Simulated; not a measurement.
# Ti4C4, r2SCAN50: a self-consistent calculation at fixed positions

Program: an electronic-structure code (development build), plane waves with its own PAW datasets. The cell is a known structure type with other elements put in, then strained and with its atoms displaced. It was generated, and needn't be a real material.

## Input

Lengths are in Å, energies in eV and positions fractional. Keys for the starting density, mixing and convergence are left out.

```yaml
crystal:
  lattice:
    - [3.185963, -0.011733, 0.089862]
    - [-0.021054, 6.042666, -0.198763]
    - [0.123517, -0.152257, 4.726909]
  atoms:
    - { symbol: Ti, position: [0.002809, 0.49594, 0.993936] }
    - { symbol: Ti, position: [0.479975, 0.503519, 0.502461] }
    - { symbol: C, position: [0.992538, 0.768175, 0.632809] }
    - { symbol: C, position: [0.999937, 0.232919, 0.610031] }
    - { symbol: C, position: [0.506897, 0.290987, 0.08541] }
    - { symbol: C, position: [0.504464, 0.722716, 0.075165] }
    - { symbol: Ti, position: [0.504315, 0.997128, 0.502297] }
    - { symbol: Ti, position: [0.996305, 0.99021, 0.986537] }
kpoints:
  mp_grid: { grid: [4, 2, 3], shift: [0, 0, 0] }
magnetization:
  spin_polarized: false
scf:
  occupations: { method: fermi_dirac, width: 0.0357 }
hamiltonian:
  pseudopotentials: { kind: paw }
  xc: r2scan50
basis:
  ecutwfc: 500
```

## Result

The hybrid ran on the mesh above. Its free energy and density were then corrected to a 6×3×4 mesh, by adding the change that an r2SCAN run showed between the two meshes.

- Free energy: -11010.1980 eV per cell, -1376.2747 eV per atom (its zero depends on the PAW datasets)
- Valence electrons: 64
- k-points at the start of the run: 14
- Spin: not polarised

Electrons near each atom are the smooth valence density's integral over a sphere (radii in Å: Ti 1.40, C 1.06). The spheres may overlap, only waves up to 11 Å⁻¹ are summed, and the values aren't ionic charges.

| Atom | Electrons |
|---|---|
| Ti 1 | 11.48 |
| Ti 2 | 10.91 |
| C 3 | 3.79 |
| C 4 | 3.72 |
| C 5 | 3.72 |
| C 6 | 3.72 |
| Ti 7 | 11.10 |
| Ti 8 | 11.05 |

Long-wave Fourier components of the smooth valence density, as its integral over the cell times exp(-iG·r), in electrons:

| h k l | d, Å | Re | Im |
|---|---|---|---|
| 0 1 0 | 6.033 | -0.73 | 0.84 |
| 0 0 1 | 4.714 | 1.02 | 2.85 |
| 0 1 -1 | 3.837 | -1.20 | -1.08 |
| 0 1 1 | 3.603 | -2.13 | 1.81 |
| 1 0 0 | 3.183 | 0.08 | -0.40 |
| 0 2 0 | 3.017 | 19.3 | 1.62 |
| 1 -1 0 | 2.820 | 1.45 | 1.35 |
| 1 1 0 | 2.810 | 1.32 | 1.26 |
| 1 0 1 | 2.706 | 19.6 | 6.38 |
| 0 2 -1 | 2.619 | -0.30 | 1.34 |
| 1 0 -1 | 2.574 | 18.6 | -4.56 |
| 1 -1 1 | 2.508 | 0.48 | -1.02 |
| 0 2 1 | 2.469 | -0.20 | 1.56 |
| 1 1 1 | 2.432 | 0.24 | -0.06 |

This state isn't known to be the ground state.
